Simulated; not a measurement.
# Li2PbSiS4, r2SCAN: a self-consistent calculation at fixed positions

Program: an electronic-structure code (development build), plane waves with its own PAW datasets. The cell is strained, with displaced atoms. It was generated, and needn't be a real material.

## Input

Lengths are in Å, energies in eV and positions fractional. Keys for the starting density, mixing and convergence are left out.

```yaml
crystal:
  lattice:
    - [-3.250739, 3.24911, 3.854515]
    - [3.236476, -3.131296, 3.744153]
    - [3.134919, 3.015476, -3.756072]
  atoms:
    - { symbol: Li, position: [0.764108, 0.233294, 0.516249] }
    - { symbol: Li, position: [0.240425, 0.721492, 0.501643] }
    - { symbol: Pb, position: [0.511575, 0.515746, 0.999776] }
    - { symbol: Si, position: [0.986701, 0.991706, 0.967283] }
    - { symbol: S, position: [0.324328, 0.371685, 0.368144] }
    - { symbol: S, position: [0.628839, 0.028304, 0.971646] }
    - { symbol: S, position: [0.941338, 0.972719, 0.612355] }
    - { symbol: S, position: [0.022123, 0.677452, 0.004705] }
kpoints:
  mp_grid: { grid: [4, 4, 4], shift: [0.0, 0.5, 0.5] }
magnetization:
  spin_polarized: false
scf:
  occupations: { method: fermi_dirac, width: 0.1305 }
  lower_state_search: "off"
hamiltonian:
  pseudopotentials: { kind: paw }
  xc: r2scan
basis:
  ecutwfc: 500
```

## Result

- Free energy: -16600.8512 eV per cell, -2075.1064 eV per atom (its zero depends on the PAW datasets)
- Energy extrapolated to zero smearing: -16600.8512 eV per cell
- Valence electrons: 48
- k-points at the start of the run: 32
- Spin: not polarised

Electrons near each atom are the smooth valence density's integral over a sphere (radii in Å: Li 1.40, Pb 1.40, Si 1.40, S 1.32). The spheres may overlap, only waves up to 11 Å⁻¹ are summed, and the values aren't ionic charges.

| Atom | Electrons |
|---|---|
| Li 1 | 2.98 |
| Li 2 | 3.19 |
| Pb 3 | 11.81 |
| Si 4 | 4.63 |
| S 5 | 5.50 |
| S 6 | 5.46 |
| S 7 | 5.74 |
| S 8 | 5.61 |

Long-wave Fourier components of the smooth valence density, as its integral over the cell times exp(-iG·r), in electrons:

| h k l | d, Å | Re | Im |
|---|---|---|---|
| 1 0 0 | 4.906 | -4.39 | 1.16 |
| 1 0 -1 | 4.887 | -4.13 | 1.05 |
| 0 1 0 | 4.873 | -4.58 | 1.90 |
| 0 1 -1 | 4.758 | -4.46 | -0.46 |
| 1 -1 0 | 4.548 | 10.3 | 2.16 |
| 0 0 1 | 4.385 | 9.82 | 0.94 |
| 1 1 -1 | 3.798 | 0.90 | -2.31 |
| 1 -1 -1 | 3.184 | 4.82 | -1.63 |
| 1 -1 1 | 3.130 | 4.51 | -2.58 |
| 2 0 -1 | 2.951 | 13.1 | -9.43 |
| 1 1 0 | 2.899 | 10.8 | 7.60 |
| 0 2 -1 | 2.880 | 8.93 | -7.54 |
| 1 1 -2 | 2.843 | 11.3 | 6.92 |
| 2 -1 -1 | 2.709 | -6.06 | -4.75 |

This state isn't known to be the ground state.
